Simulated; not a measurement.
# SrSb2O5, PBE: a self-consistent calculation at fixed positions

Program: an electronic-structure code (development build), plane waves with its own PAW datasets. The cell is a crystal's, with a point defect. It was generated, and needn't be a real material.

## Input

Lengths are in Å, energies in eV and positions fractional. Keys for the starting density, mixing and convergence are left out.

```yaml
crystal:
  lattice:
    - [2.62087, 4.559818, 0.006933]
    - [-2.631066, 4.565704, 0.001198]
    - [0.005838, 0.004778, 5.346725]
  atoms:
    - { symbol: Sr, position: [0.979194, 0.012047, 0.985787] }
    - { symbol: Sb, position: [0.340766, 0.305572, 0.506882] }
    - { symbol: Sb, position: [0.681286, 0.662083, 0.51118] }
    - { symbol: O, position: [0.988318, 0.375955, 0.280823] }
    - { symbol: O, position: [0.616593, 0.981851, 0.28074] }
    - { symbol: O, position: [0.008674, 0.622555, 0.718521] }
    - { symbol: O, position: [0.640711, 0.373633, 0.702742] }
    - { symbol: O, position: [0.38318, 0.998652, 0.726873] }
kpoints:
  mp_grid: { grid: [4, 4, 4], shift: [0.5, 0.5, 0.0] }
magnetization:
  spin_polarized: false
scf:
  occupations: { method: fermi_dirac }
  lower_state_search: "off"
hamiltonian:
  pseudopotentials: { kind: paw }
  xc: pbe
total_charge: 1
basis:
  ecutwfc: 420
```

## Result

- Free energy: -19358.8821 eV per cell, -2419.8603 eV per atom (its zero depends on the PAW datasets)
- Energy extrapolated to zero smearing: -19358.8446 eV per cell
- Valence electrons: 69
- k-points at the start of the run: 32
- Spin: not polarised

Electrons near each atom are the smooth valence density's integral over a sphere (radii in Å: Sr 1.40, Sb 1.40, O 0.95). The spheres may overlap, only waves up to 11 Å⁻¹ are summed, and the values aren't ionic charges.

| Atom | Electrons |
|---|---|
| Sr 1 | 8.01 |
| Sb 2 | 13.61 |
| Sb 3 | 13.81 |
| O 4 | 5.67 |
| O 5 | 5.70 |
| O 6 | 5.71 |
| O 7 | 5.72 |
| O 8 | 5.74 |

Long-wave Fourier components of the smooth valence density, as its integral over the cell times exp(-iG·r), in electrons:

| h k l | d, Å | Re | Im |
|---|---|---|---|
| 0 0 1 | 5.347 | -22.3 | 7.42 |
| 1 1 0 | 4.563 | -16.5 | -1.14 |
| 0 1 0 | 4.556 | -3.77 | -4.75 |
| 1 0 0 | 4.548 | -4.68 | 5.88 |
| 1 1 1 | 3.474 | 17.2 | 5.50 |
| 0 1 -1 | 3.470 | 17.6 | 4.59 |
| 1 0 1 | 3.469 | 18.0 | -4.18 |
| 1 1 -1 | 3.468 | 18.0 | -4.13 |
| 0 1 1 | 3.466 | 11.4 | -1.86 |
| 1 0 -1 | 3.459 | 11.7 | 1.82 |
| 0 0 2 | 2.673 | 1.09 | -3.03 |
| 1 2 0 | 2.635 | 9.18 | -1.60 |
| 2 1 0 | 2.630 | 13.4 | 3.56 |
| 1 -1 0 | 2.626 | 6.88 | -5.54 |

This state isn't known to be the ground state.
